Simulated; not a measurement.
# Ge2V6, a composed functional: a self-consistent calculation at fixed positions

Program: an electronic-structure code (development build), plane waves with its own PAW datasets. The cell matches entry 1538974 of the Crystallography Open Database, at 1.018 times its volume per atom.

## Input

Lengths are in Å, energies in eV and positions fractional. Keys for the starting density, mixing and convergence are left out.

```yaml
crystal:
  lattice:
    - [4.803412, 0.0, 0.0]
    - [0.0, 4.803412, 0.0]
    - [0.0, 0.0, 4.803412]
  atoms:
    - { symbol: Ge, position: [0.0, 0.0, 0.0] }
    - { symbol: Ge, position: [0.5, 0.5, 0.5] }
    - { symbol: V, position: [0.25, 0.0, 0.5] }
    - { symbol: V, position: [0.5, 0.75, 0.0] }
    - { symbol: V, position: [0.75, 0.0, 0.5] }
    - { symbol: V, position: [0.5, 0.25, 0.0] }
    - { symbol: V, position: [0.0, 0.5, 0.75] }
    - { symbol: V, position: [0.0, 0.5, 0.25] }
kpoints:
  mp_grid: { grid: [2, 2, 2], shift: [0, 0, 0] }
magnetization:
  spin_polarized: false
scf:
  occupations: { method: methfessel_paxton, width: 0.06 }
hamiltonian:
  pseudopotentials: { kind: paw }
  xc: { exchange: pbesol, correlation: pbesol, exx: { coeff: 0.354 } }
basis:
  ecutwfc: 420
```

## Result

The hybrid ran on the mesh above. Its free energy and density were then corrected to a 4×4×4 mesh, by adding the change that a PBEsol run showed between the two meshes.

- Free energy: -25913.5686 eV per cell, -3239.1961 eV per atom (its zero depends on the PAW datasets)
- Valence electrons: 106
- k-points at the start of the run: 4
- Spin: not polarised

Electrons near each atom are the smooth valence density's integral over a sphere (radii in Å: Ge 1.40, V 1.40). The spheres may overlap, only waves up to 11 Å⁻¹ are summed, and the values aren't ionic charges.

| Atom | Electrons |
|---|---|
| Ge 1 | 13.38 |
| Ge 2 | 13.38 |
| V 3 | 12.47 |
| V 4 | 12.47 |
| V 5 | 12.47 |
| V 6 | 12.47 |
| V 7 | 12.47 |
| V 8 | 12.47 |

Long-wave Fourier components of the smooth valence density, as its integral over the cell times exp(-iG·r), in electrons:

| h k l | d, Å | Re | Im |
|---|---|---|---|
| 0 1 1 | 3.397 | 2.53 | 0.00 |
| 0 1 -1 | 3.397 | 2.53 | 0.00 |
| 1 0 1 | 3.397 | 2.53 | 0.00 |
| 1 0 -1 | 3.397 | 2.53 | 0.00 |
| 1 1 0 | 3.397 | 2.53 | 0.00 |
| 1 -1 0 | 3.397 | 2.53 | 0.00 |
| 0 0 2 | 2.402 | 30.7 | 0.00 |
| 0 2 0 | 2.402 | 30.7 | 0.00 |
| 2 0 0 | 2.402 | 30.7 | 0.00 |
| 0 1 2 | 2.148 | 24.1 | 0.00 |
| 0 1 -2 | 2.148 | 24.1 | 0.00 |
| 0 2 1 | 2.148 | -24.1 | 0.00 |
| 0 2 -1 | 2.148 | -24.1 | 0.00 |
| 1 0 2 | 2.148 | -24.1 | 0.00 |

This state isn't known to be the ground state.
